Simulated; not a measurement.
# Ca2Rh2Sn2H2, PBEsol: a self-consistent calculation at fixed positions

Program: an electronic-structure code (development build), plane waves with its own PAW datasets. The cell is a known structure type with other elements put in, at an estimated volume. It was generated, and needn't be a real material.

## Input

Lengths are in Å, energies in eV and positions fractional. Keys for the starting density, mixing and convergence are left out.

```yaml
crystal:
  lattice:
    - [4.21599157, 0.0, 0.0]
    - [0.0, 4.21599157, 0.0]
    - [0.0, 0.0, 8.17968793]
  atoms:
    - { symbol: Ca, position: [0.25, 0.25, 0.15473] }
    - { symbol: Ca, position: [0.75, 0.75, 0.84527] }
    - { symbol: Rh, position: [0.75, 0.25, 0.5], spin: 1, spin_axis: [-0.28178, -0.63199, -0.72193] }
    - { symbol: Rh, position: [0.25, 0.75, 0.5], spin: 1, spin_axis: [0.51875, 0.59292, 0.61591] }
    - { symbol: Sn, position: [0.25, 0.25, 0.65441] }
    - { symbol: Sn, position: [0.75, 0.75, 0.34559] }
    - { symbol: H, position: [0.75, 0.25, 0.0] }
    - { symbol: H, position: [0.25, 0.75, 0.0] }
kpoints:
  mp_grid: { grid: [4, 4, 3], shift: [0.5, 0.5, 0.0] }
magnetization:
  noncollinear: true
  spin_orbit: false
scf:
  occupations: { method: fermi_dirac }
hamiltonian:
  pseudopotentials: { kind: paw }
  xc: pbesol
basis:
  ecutwfc: 420
```

## Result

- Free energy: -28199.4970 eV per cell, -3524.9371 eV per atom (its zero depends on the PAW datasets)
- Energy extrapolated to zero smearing: -28199.4590 eV per cell
- Valence electrons: 84
- k-points at the start of the run: 6
- Spin: spinor wavefunctions, with every site's spin moment under 0.01 μB

Electrons near each atom are the smooth valence density's integral over a sphere (radii in Å: Ca 1.40, Rh 1.40, Sn 1.40, H 0.66). The spheres may overlap, only waves up to 11 Å⁻¹ are summed, and the values aren't ionic charges.

| Atom | Electrons |
|---|---|
| Ca 1 | 8.38 |
| Ca 2 | 8.38 |
| Rh 3 | 16.63 |
| Rh 4 | 16.63 |
| Sn 5 | 12.78 |
| Sn 6 | 12.78 |
| H 7 | 0.61 |
| H 8 | 0.61 |

Long-wave Fourier components of the smooth valence density, as its integral over the cell times exp(-iG·r), in electrons:

| h k l | d, Å | Re | Im |
|---|---|---|---|
| 0 0 1 | 8.180 | -34.2 | 0.00 |
| 0 0 2 | 4.090 | 15.6 | 0.00 |
| 0 1 1 | 3.748 | 5.06 | 0.00 |
| 0 1 -1 | 3.748 | -5.06 | 0.00 |
| 1 0 1 | 3.748 | 5.06 | 0.00 |
| 1 0 -1 | 3.748 | -5.06 | 0.00 |
| 1 1 0 | 2.981 | -4.45 | 0.00 |
| 1 -1 0 | 2.981 | 4.45 | 0.00 |
| 0 1 2 | 2.936 | -25.1 | 0.00 |
| 0 1 -2 | 2.936 | 25.1 | 0.00 |
| 1 0 2 | 2.936 | -25.1 | 0.00 |
| 1 0 -2 | 2.936 | 25.1 | 0.00 |
| 1 1 1 | 2.801 | -16.0 | 0.00 |
| 1 1 -1 | 2.801 | -16.0 | 0.00 |

This state isn't known to be the ground state.
